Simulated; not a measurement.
# Er2B6Mo2, PBE +U: a self-consistent calculation at fixed positions

Program: an electronic-structure code (development build), plane waves with its own PAW datasets. The cell is strained, with displaced atoms. It was generated, and needn't be a real material.

## Input

Lengths are in Å, energies in eV and positions fractional. Keys for the starting density, mixing and convergence are left out.

```yaml
crystal:
  lattice:
    - [6.678731, -0.017984, 0.029999]
    - [-0.008346, 3.112648, 0.035419]
    - [-1.043886, 0.062283, 5.335573]
  atoms:
    - { symbol: Er, position: [0.295173, 0.24265, 0.826772] }
    - { symbol: Er, position: [0.693813, 0.72576, 0.177149] }
    - { symbol: B, position: [0.992329, 0.2425, 0.402173] }
    - { symbol: B, position: [0.009387, 0.721223, 0.586558] }
    - { symbol: Mo, position: [0.779424, 0.281084, 0.706647] }
    - { symbol: Mo, position: [0.222022, 0.739559, 0.317689] }
    - { symbol: B, position: [0.007522, 0.273412, 0.077278] }
    - { symbol: B, position: [0.003399, 0.72889, 0.932608] }
    - { symbol: B, position: [0.478896, 0.224043, 0.398389] }
    - { symbol: B, position: [0.523596, 0.775056, 0.620239] }
kpoints:
  mp_grid: { grid: [3, 6, 4], shift: [0.0, 0.5, 0.0] }
magnetization:
  spin_polarized: true
scf:
  occupations: { method: fermi_dirac, width: 0.0229 }
hamiltonian:
  pseudopotentials: { kind: paw }
  xc: pbe
  hubbard:
    projectors: all-electron-ortho-atomic
    sites:
      - { species: Er, l: f, u: 3.82, j: 0.7 }
      - { species: Mo, l: d, u: 2.13, j: 0.54 }
basis:
  ecutwfc: 420
```

## Result

- Free energy: -35023.7704 eV per cell, -3502.3770 eV per atom (its zero depends on the PAW datasets)
- Energy extrapolated to zero smearing: -35023.7679 eV per cell
- Valence electrons: 90
- k-points at the start of the run: 36
- Spin: collinear
- Total spin moment of the cell: about 6.0 μB

Electrons near each atom are the smooth valence density's integral over a sphere (radii in Å: Er 1.40, B 1.15, Mo 1.40). The spheres may overlap, only waves up to 11 Å⁻¹ are summed, and the values aren't ionic charges. The spin moments are the program's own, from other spheres that don't overlap.

| Atom | Electrons | Spin moment, μB |
|---|---|---|
| Er 1 | 20.16 | 2.99 |
| Er 2 | 20.12 | 2.98 |
| B 3 | 3.30 | 0.00 |
| B 4 | 3.28 | 0.00 |
| Mo 5 | 13.02 | -0.01 |
| Mo 6 | 13.10 | 0.00 |
| B 7 | 3.49 | 0.00 |
| B 8 | 3.42 | 0.00 |
| B 9 | 3.03 | 0.00 |
| B 10 | 3.03 | 0.00 |

Long-wave Fourier components of the smooth valence density, as its integral over the cell times exp(-iG·r), in electrons:

| h k l | d, Å | Re | Im |
|---|---|---|---|
| 1 0 0 | 6.560 | -2.87 | -0.61 |
| 0 0 1 | 5.339 | 5.91 | 0.34 |
| 1 0 -1 | 4.583 | -13.1 | 0.00 |
| 1 0 1 | 3.806 | 7.51 | 1.56 |
| 2 0 0 | 3.280 | -30.9 | -1.87 |
| 0 1 0 | 3.112 | -3.84 | -0.05 |
| 2 0 -1 | 3.063 | 12.5 | 1.01 |
| 1 -1 0 | 2.813 | 11.3 | -2.54 |
| 1 1 0 | 2.811 | -12.9 | -4.36 |
| 0 1 1 | 2.715 | 32.0 | 0.05 |
| 0 0 2 | 2.670 | -23.1 | 1.90 |
| 0 1 -1 | 2.663 | -32.6 | -2.62 |
| 1 0 -2 | 2.652 | -23.5 | -2.53 |
| 1 -1 -1 | 2.599 | 9.51 | 0.64 |

This state isn't known to be the ground state. An open f shell has many self-consistent states, and a run often ends in a higher one.
